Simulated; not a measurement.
# Ti2O4Cs2, B3LYP: a self-consistent calculation at fixed positions

Program: an electronic-structure code (development build), plane waves with its own PAW datasets. The cell is a known structure type with other elements put in, at an estimated volume. It was generated, and needn't be a real material.

## Input

Lengths are in Å, energies in eV and positions fractional. Keys for the starting density, mixing and convergence are left out.

```yaml
crystal:
  lattice:
    - [5.27690963, 0.0, 0.0]
    - [2.63845482, -6.16144826, 0.0]
    - [0.0, 0.0, -5.48919882]
  atoms:
    - { symbol: Ti, position: [0.0, 0.0, 0.75] }
    - { symbol: Ti, position: [0.0, 0.0, 0.25] }
    - { symbol: O, position: [0.103, 0.794, 0.0] }
    - { symbol: O, position: [0.897, 0.206, 0.5] }
    - { symbol: O, position: [0.897, 0.206, 0.0] }
    - { symbol: O, position: [0.103, 0.794, 0.5] }
    - { symbol: Cs, position: [0.319, 0.362, 0.75] }
    - { symbol: Cs, position: [0.681, 0.638, 0.25] }
kpoints:
  mp_grid: { grid: [2, 2, 2], shift: [0, 0, 0] }
magnetization:
  spin_polarized: false
scf:
  occupations: { method: methfessel_paxton, width: 0.0601 }
hamiltonian:
  pseudopotentials: { kind: paw }
  xc: b3lyp
basis:
  ecutwfc: 420
```

## Result

The hybrid ran on the mesh above. Its free energy and density were then corrected to a 4×3×4 mesh, by adding the change that a BLYP run showed between the two meshes.

- Free energy: -18669.2831 eV per cell, -2333.6604 eV per atom (its zero depends on the PAW datasets)
- Valence electrons: 66
- k-points at the start of the run: 6
- Spin: not polarised

Electrons near each atom are the smooth valence density's integral over a sphere (radii in Å: Ti 1.40, O 0.95, Cs 1.40). The spheres may overlap, only waves up to 11 Å⁻¹ are summed, and the values aren't ionic charges.

| Atom | Electrons |
|---|---|
| Ti 1 | 12.15 |
| Ti 2 | 12.15 |
| O 3 | 5.79 |
| O 4 | 5.79 |
| O 5 | 5.79 |
| O 6 | 5.79 |
| Cs 7 | 6.71 |
| Cs 8 | 6.71 |

Long-wave Fourier components of the smooth valence density, as its integral over the cell times exp(-iG·r), in electrons:

| h k l | d, Å | Re | Im |
|---|---|---|---|
| 0 1 0 | 6.161 | 18.1 | 0.00 |
| 1 0 0 | 4.851 | 31.9 | 0.00 |
| 1 1 0 | 4.851 | 31.9 | 0.00 |
| 0 1 1 | 4.099 | 7.42 | 0.00 |
| 0 1 -1 | 4.099 | -7.42 | 0.00 |
| 1 0 1 | 3.635 | 7.59 | 0.00 |
| 1 0 -1 | 3.635 | -7.59 | 0.00 |
| 1 1 1 | 3.635 | -7.59 | 0.00 |
| 1 1 -1 | 3.635 | 7.59 | 0.00 |
| 1 -1 0 | 3.241 | 14.8 | 0.00 |
| 1 2 0 | 3.241 | 14.8 | 0.00 |
| 0 2 0 | 3.081 | -2.28 | 0.00 |
| 1 2 1 | 2.791 | 1.36 | 0.00 |
| 1 2 -1 | 2.791 | -1.36 | 0.00 |

This state isn't known to be the ground state.
